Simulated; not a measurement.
# N2S2O8, r2SCAN: a self-consistent calculation at fixed positions

Program: an electronic-structure code (development build), plane waves with its own PAW datasets. The cell is a known structure type with other elements put in, then strained and with its atoms displaced. It was generated, and needn't be a real material.

## Input

Lengths are in Å, energies in eV and positions fractional. Keys for the starting density, mixing and convergence are left out.

```yaml
crystal:
  lattice:
    - [-0.055902, 5.586223, -0.042538]
    - [5.235511, -2.845925, 0.037651]
    - [1.842553, 0.014663, -4.354653]
  atoms:
    - { symbol: "N", position: [0.522351, 0.496881, 0.020108] }
    - { symbol: "N", position: [0.006373, 0.494003, 0.519547] }
    - { symbol: S, position: [0.198299, 0.010328, 0.783506] }
    - { symbol: S, position: [0.807797, 0.995774, 0.223788] }
    - { symbol: O, position: [0.177491, 0.193917, 0.992344] }
    - { symbol: O, position: [0.96724, 0.779016, 0.550237] }
    - { symbol: O, position: [0.803691, 0.777085, 0.059052] }
    - { symbol: O, position: [0.006725, 0.20297, 0.480817] }
    - { symbol: O, position: [0.463391, 0.215754, 0.536346] }
    - { symbol: O, position: [0.230642, 0.766384, 0.002606] }
    - { symbol: O, position: [0.500655, 0.753773, 0.500406] }
    - { symbol: O, position: [0.75163, 0.215668, 0.047404] }
kpoints:
  mp_grid: { grid: [4, 4, 4], shift: [0.5, 0.0, 0.0] }
magnetization:
  spin_polarized: false
scf:
  occupations: { method: cold, width: 0.1995 }
  lower_state_search: "off"
hamiltonian:
  pseudopotentials: { kind: paw }
  xc: r2scan
basis:
  ecutwfc: 500
```

## Result

- Free energy: -7097.7490 eV per cell, -591.4791 eV per atom (its zero depends on the PAW datasets)
- Energy extrapolated to zero smearing: -7097.7439 eV per cell
- Valence electrons: 70
- k-points at the start of the run: 32
- Spin: not polarised

Electrons near each atom are the smooth valence density's integral over a sphere (radii in Å: N 1.02, S 1.32, O 0.95). The spheres may overlap, only waves up to 11 Å⁻¹ are summed, and the values aren't ionic charges.

| Atom | Electrons |
|---|---|
| N 1 | 4.08 |
| N 2 | 4.03 |
| S 3 | 7.41 |
| S 4 | 7.33 |
| O 5 | 5.66 |
| O 6 | 5.42 |
| O 7 | 5.65 |
| O 8 | 5.45 |
| O 9 | 5.75 |
| O 10 | 5.68 |
| O 11 | 5.47 |
| O 12 | 5.83 |

Long-wave Fourier components of the smooth valence density, as its integral over the cell times exp(-iG·r), in electrons:

| h k l | d, Å | Re | Im |
|---|---|---|---|
| 1 -1 0 | 4.880 | 6.66 | -0.57 |
| 0 1 0 | 4.801 | 7.83 | 0.20 |
| 1 0 0 | 4.777 | 7.24 | 0.25 |
| 0 0 1 | 4.360 | 1.14 | -1.06 |
| 0 1 1 | 4.116 | 1.74 | -0.19 |
| 1 0 1 | 3.611 | 6.51 | 0.59 |
| 1 -1 -1 | 3.595 | -4.32 | -1.09 |
| 1 -1 1 | 2.990 | 9.72 | -1.79 |
| 1 0 -1 | 2.934 | -8.22 | 0.46 |
| 1 -2 -1 | 2.825 | -10.9 | -0.05 |
| 1 -2 0 | 2.807 | 0.86 | -0.18 |
| 2 -1 0 | 2.792 | -3.73 | 1.45 |
| 1 1 1 | 2.792 | 10.8 | -1.65 |
| 1 1 0 | 2.748 | 1.92 | -0.63 |

This state isn't known to be the ground state.
